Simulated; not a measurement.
# AuCrS2, a composed functional: a self-consistent calculation at fixed positions

Program: an electronic-structure code (development build), plane waves with its own PAW datasets. The cell is strained, with displaced atoms. It was generated, and needn't be a real material.

## Input

Lengths are in Å, energies in eV and positions fractional. Keys for the starting density, mixing and convergence are left out.

```yaml
crystal:
  lattice:
    - [1.649053, 2.875072, -0.119397]
    - [-1.72702, 2.920086, -0.09849]
    - [-1.743985, 0.729916, 7.041752]
  atoms:
    - { symbol: Au, position: [0.825848, 0.337069, 0.483527] }
    - { symbol: Cr, position: [0.316785, 0.352094, 0.002634], spin: 3.0 }
    - { symbol: S, position: [0.91516, 0.129874, 0.804949] }
    - { symbol: S, position: [0.738789, 0.528931, 0.17566] }
kpoints:
  mp_grid: { grid: [6, 6, 3], shift: [0, 0, 0] }
magnetization:
  spin_polarized: true
scf:
  occupations: { method: fermi_dirac }
hamiltonian:
  pseudopotentials: { kind: paw }
  xc: { preset: r2scan0, exx: 0.372 }
basis:
  ecutwfc: 500
```

## Result

- Free energy: -18353.3654 eV per cell, -4588.3414 eV per atom (its zero depends on the PAW datasets)
- Energy extrapolated to zero smearing: -18353.3654 eV per cell
- Valence electrons: 45
- k-points at the start of the run: 56
- Spin: collinear
- Total spin moment of the cell: about 3.0 μB

Electrons near each atom are the smooth valence density's integral over a sphere (radii in Å: Au 1.40, Cr 1.40, S 1.32). The spheres may overlap, only waves up to 11 Å⁻¹ are summed, and the values aren't ionic charges. The spin moments are the program's own, from other spheres that don't overlap.

| Atom | Electrons | Spin moment, μB |
|---|---|---|
| Au 1 | 18.08 | -0.01 |
| Cr 2 | 13.69 | 2.67 |
| S 3 | 5.66 | -0.05 |
| S 4 | 5.89 | -0.05 |

Long-wave Fourier components of the smooth valence density, as its integral over the cell times exp(-iG·r), in electrons:

| h k l | d, Å | Re | Im |
|---|---|---|---|
| 0 0 1 | 7.052 | -0.32 | -1.72 |
| 0 0 2 | 3.526 | 18.7 | 1.88 |
| 0 1 1 | 2.912 | 0.87 | 6.46 |
| 1 1 0 | 2.893 | 3.55 | -4.89 |
| 0 1 0 | 2.861 | -12.0 | -18.1 |
| 1 0 0 | 2.836 | 3.31 | 5.25 |
| 1 0 -1 | 2.814 | -9.93 | -18.0 |
| 1 1 1 | 2.737 | -11.4 | 17.2 |
| 1 1 -1 | 2.620 | -6.82 | 13.5 |
| 0 1 2 | 2.549 | -7.23 | -12.7 |
| 1 0 1 | 2.479 | -5.72 | -13.7 |
| 0 1 -1 | 2.450 | -0.72 | -1.82 |
| 1 0 -2 | 2.437 | 1.15 | -2.72 |
| 0 0 3 | 2.351 | -3.90 | -3.77 |

This state isn't known to be the ground state. A hybrid can settle in a wrong state on a partly filled d or f shell, so these values are doubtful.
